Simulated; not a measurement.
# O6W2B2, PBE: a self-consistent calculation at fixed positions

Program: an electronic-structure code (development build), plane waves with its own PAW datasets. The cell is a known structure type with other elements put in, at an estimated volume. It was generated, and needn't be a real material.

## Input

Lengths are in Å, energies in eV and positions fractional. Keys for the starting density, mixing and convergence are left out.

```yaml
crystal:
  lattice:
    - [2.343936, 4.059813, 0.0]
    - [-2.343936, 4.059813, 0.0]
    - [-2.343936, 1.353268, 4.906956]
  atoms:
    - { symbol: O, position: [0.9497, 0.5, 0.75] }
    - { symbol: O, position: [0.5503, 0.1997, 0.75] }
    - { symbol: O, position: [0.25, 0.8003, 0.75] }
    - { symbol: O, position: [0.0503, 0.5, 0.25] }
    - { symbol: O, position: [0.4497, 0.8003, 0.25] }
    - { symbol: O, position: [0.75, 0.1997, 0.25] }
    - { symbol: W, position: [0.0, 0.0, 0.0] }
    - { symbol: W, position: [0.5, 0.0, 0.5] }
    - { symbol: B, position: [0.25, 0.5, 0.75] }
    - { symbol: B, position: [0.75, 0.5, 0.25] }
kpoints:
  mp_grid: { grid: [5, 5, 4], shift: [0.0, 0.0, 0.5] }
magnetization:
  spin_polarized: false
scf:
  occupations: { method: fermi_dirac }
  lower_state_search: "off"
hamiltonian:
  pseudopotentials: { kind: paw }
  xc: pbe
basis:
  ecutwfc: 420
```

## Result

- Free energy: -24486.0070 eV per cell, -2448.6007 eV per atom (its zero depends on the PAW datasets)
- Energy extrapolated to zero smearing: -24485.8745 eV per cell
- Valence electrons: 70
- k-points at the start of the run: 30
- Spin: not polarised

Electrons near each atom are the smooth valence density's integral over a sphere (radii in Å: O 0.95, W 1.40, B 1.15). The spheres may overlap, only waves up to 11 Å⁻¹ are summed, and the values aren't ionic charges.

| Atom | Electrons |
|---|---|
| O 1 | 5.93 |
| O 2 | 5.93 |
| O 3 | 5.93 |
| O 4 | 5.93 |
| O 5 | 5.93 |
| O 6 | 5.93 |
| W 7 | 12.91 |
| W 8 | 12.91 |
| B 9 | 4.96 |
| B 10 | 4.96 |

Long-wave Fourier components of the smooth valence density, as its integral over the cell times exp(-iG·r), in electrons:

| h k l | d, Å | Re | Im |
|---|---|---|---|
| 1 1 1 | 3.555 | 10.6 | 0.00 |
| 1 0 -1 | 3.555 | 10.6 | 0.00 |
| 0 1 0 | 3.555 | 10.6 | 0.00 |
| 1 1 -1 | 2.727 | 18.4 | 0.00 |
| 0 1 2 | 2.727 | 18.4 | 0.00 |
| 1 0 1 | 2.727 | 18.4 | 0.00 |
| 0 0 2 | 2.454 | -13.1 | 0.00 |
| 2 1 0 | 2.344 | 1.48 | 0.00 |
| 1 2 1 | 2.344 | 1.48 | 0.00 |
| 1 -1 -1 | 2.344 | 1.48 | 0.00 |
| 2 1 -1 | 2.115 | -16.2 | 0.00 |
| 1 2 0 | 2.115 | 16.2 | 0.00 |
| 1 2 2 | 2.115 | -16.2 | 0.00 |
| 1 -1 -2 | 2.115 | 16.2 | 0.00 |

This state isn't known to be the ground state.
